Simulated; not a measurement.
# Mn2Ge2, a composed functional: a self-consistent calculation at fixed positions

Program: an electronic-structure code (development build), plane waves with its own PAW datasets. The cell is a known structure type with other elements put in, at an estimated volume. It was generated, and needn't be a real material.

## Input

Lengths are in Å, energies in eV and positions fractional. Keys for the starting density, mixing and convergence are left out.

```yaml
crystal:
  lattice:
    - [1.78031, 3.083584, 0.0]
    - [-1.78031, 3.083584, 0.0]
    - [0.0, 0.0, 5.461857]
  atoms:
    - { symbol: Mn, position: [0.0, 0.0, 0.0] }
    - { symbol: Mn, position: [0.0, 0.0, 0.5] }
    - { symbol: Ge, position: [0.33333, 0.33334, 0.25] }
    - { symbol: Ge, position: [0.66666, 0.66667, 0.75] }
kpoints:
  mp_grid: { grid: [4, 4, 2], shift: [0, 0, 0] }
magnetization:
  spin_polarized: false
scf:
  occupations: { method: methfessel_paxton, width: 0.2842 }
hamiltonian:
  pseudopotentials: { kind: paw }
  xc:
    exchange: pbe
    correlation: pbe
    exx: [{ coeff: 0.281, omega: 1.179 }, { coeff: 0.13 }]
basis:
  ecutwfc: 420
```

## Result

The hybrid ran on the mesh above. Its free energy and density were then corrected to a 6×6×4 mesh, by adding the change that a PBE run showed between the two meshes.

- Free energy: -16383.1823 eV per cell, -4095.7956 eV per atom (its zero depends on the PAW datasets)
- Valence electrons: 58
- k-points at the start of the run: 8
- Spin: not polarised

Electrons near each atom are the smooth valence density's integral over a sphere (radii in Å: Mn 1.40, Ge 1.40). The spheres may overlap, only waves up to 11 Å⁻¹ are summed, and the values aren't ionic charges.

| Atom | Electrons |
|---|---|
| Mn 1 | 14.74 |
| Mn 2 | 14.74 |
| Ge 3 | 13.18 |
| Ge 4 | 13.18 |

Long-wave Fourier components of the smooth valence density, as the integral over the cell of the density times exp(-iG·r), in electrons:

| h k l | d, Å | Re | Im |
|---|---|---|---|
| 0 1 0 | 3.084 | 11.4 | 0.00 |
| 1 0 0 | 3.084 | 11.4 | 0.00 |
| 1 1 0 | 3.084 | 11.4 | 0.00 |
| 0 0 2 | 2.731 | 1.12 | 0.00 |
| 0 1 1 | 2.685 | -15.6 | 0.00 |
| 0 1 -1 | 2.685 | 15.6 | 0.00 |
| 1 0 1 | 2.685 | -15.6 | 0.00 |
| 1 0 -1 | 2.685 | 15.6 | 0.00 |
| 1 1 1 | 2.685 | 15.6 | 0.00 |
| 1 1 -1 | 2.685 | -15.6 | 0.00 |
| 0 1 2 | 2.044 | 22.6 | 0.00 |
| 0 1 -2 | 2.044 | 22.6 | 0.00 |
| 1 0 2 | 2.044 | 22.6 | 0.00 |
| 1 0 -2 | 2.044 | 22.6 | 0.00 |

This state isn't known to be the ground state. Spin polarisation was switched off, and a magnetic state may lie much lower.
